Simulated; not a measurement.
# TbO4BrBi2, a composed functional: a self-consistent calculation at fixed positions

Program: an electronic-structure code (development build), plane waves with its own PAW datasets. The cell is strained, with displaced atoms. It was generated, and needn't be a real material.

## Input

Lengths are in Å, energies in eV and positions fractional. Keys for the starting density, mixing and convergence are left out.

```yaml
crystal:
  lattice:
    - [3.85932, 0.007357, -0.019866]
    - [0.007357, 3.852139, -0.011839]
    - [-0.046884, -0.027941, 9.113088]
  atoms:
    - { symbol: Tb, position: [0.000405, 0.00138, 0.996685] }
    - { symbol: O, position: [0.505632, 0.995165, 0.84543] }
    - { symbol: O, position: [0.998713, 0.49934, 0.846585] }
    - { symbol: O, position: [0.495541, 0.002258, 0.150785] }
    - { symbol: O, position: [0.008858, 0.496901, 0.147947] }
    - { symbol: Br, position: [0.986217, 0.006252, 0.499707] }
    - { symbol: Bi, position: [0.500963, 0.501626, 0.723619] }
    - { symbol: Bi, position: [0.50895, 0.491422, 0.273525] }
kpoints:
  mp_grid: { grid: [5, 5, 2], shift: [0.5, 0.0, 0.5] }
magnetization:
  spin_polarized: false
scf:
  occupations: { method: fermi_dirac, width: 0.0296 }
  lower_state_search: standard
hamiltonian:
  pseudopotentials: { kind: paw }
  xc: { exchange: r2scan, correlation: pbesol }
basis:
  ecutwfc: 500
```

## Result

- Free energy: -39900.4268 eV per cell, -4987.5533 eV per atom (its zero depends on the PAW datasets)
- Energy extrapolated to zero smearing: -39900.4268 eV per cell
- Valence electrons: 80
- k-points at the start of the run: 25
- Spin: not polarised

Electrons near each atom are the smooth valence density's integral over a sphere (radii in Å: Tb 1.40, O 0.95, Br 1.40, Bi 1.40). The spheres may overlap, only waves up to 11 Å⁻¹ are summed, and the values aren't ionic charges.

| Atom | Electrons |
|---|---|
| Tb 1 | 16.80 |
| O 2 | 5.77 |
| O 3 | 5.76 |
| O 4 | 5.76 |
| O 5 | 5.75 |
| Br 6 | 6.15 |
| Bi 7 | 12.71 |
| Bi 8 | 12.69 |

Long-wave Fourier components of the smooth valence density, as its integral over the cell times exp(-iG·r), in electrons:

| h k l | d, Å | Re | Im |
|---|---|---|---|
| 0 0 1 | 9.113 | 20.6 | 0.51 |
| 0 0 2 | 4.556 | -8.10 | 0.05 |
| 1 0 0 | 3.859 | -1.59 | 0.72 |
| 0 1 0 | 3.852 | -1.58 | -0.74 |
| 1 0 -1 | 3.567 | 12.4 | -0.89 |
| 0 1 -1 | 3.556 | 12.9 | -0.17 |
| 1 0 1 | 3.541 | 12.2 | -0.26 |
| 0 1 1 | 3.540 | 11.3 | 0.31 |
| 0 0 3 | 3.038 | -1.70 | 0.14 |
| 1 0 -2 | 2.960 | 29.8 | -0.94 |
| 0 1 -2 | 2.951 | 28.7 | -0.67 |
| 0 1 2 | 2.933 | 28.3 | 0.88 |
| 1 0 2 | 2.930 | 28.2 | 0.53 |
| 1 1 0 | 2.732 | 10.1 | -0.07 |

This state isn't known to be the ground state.
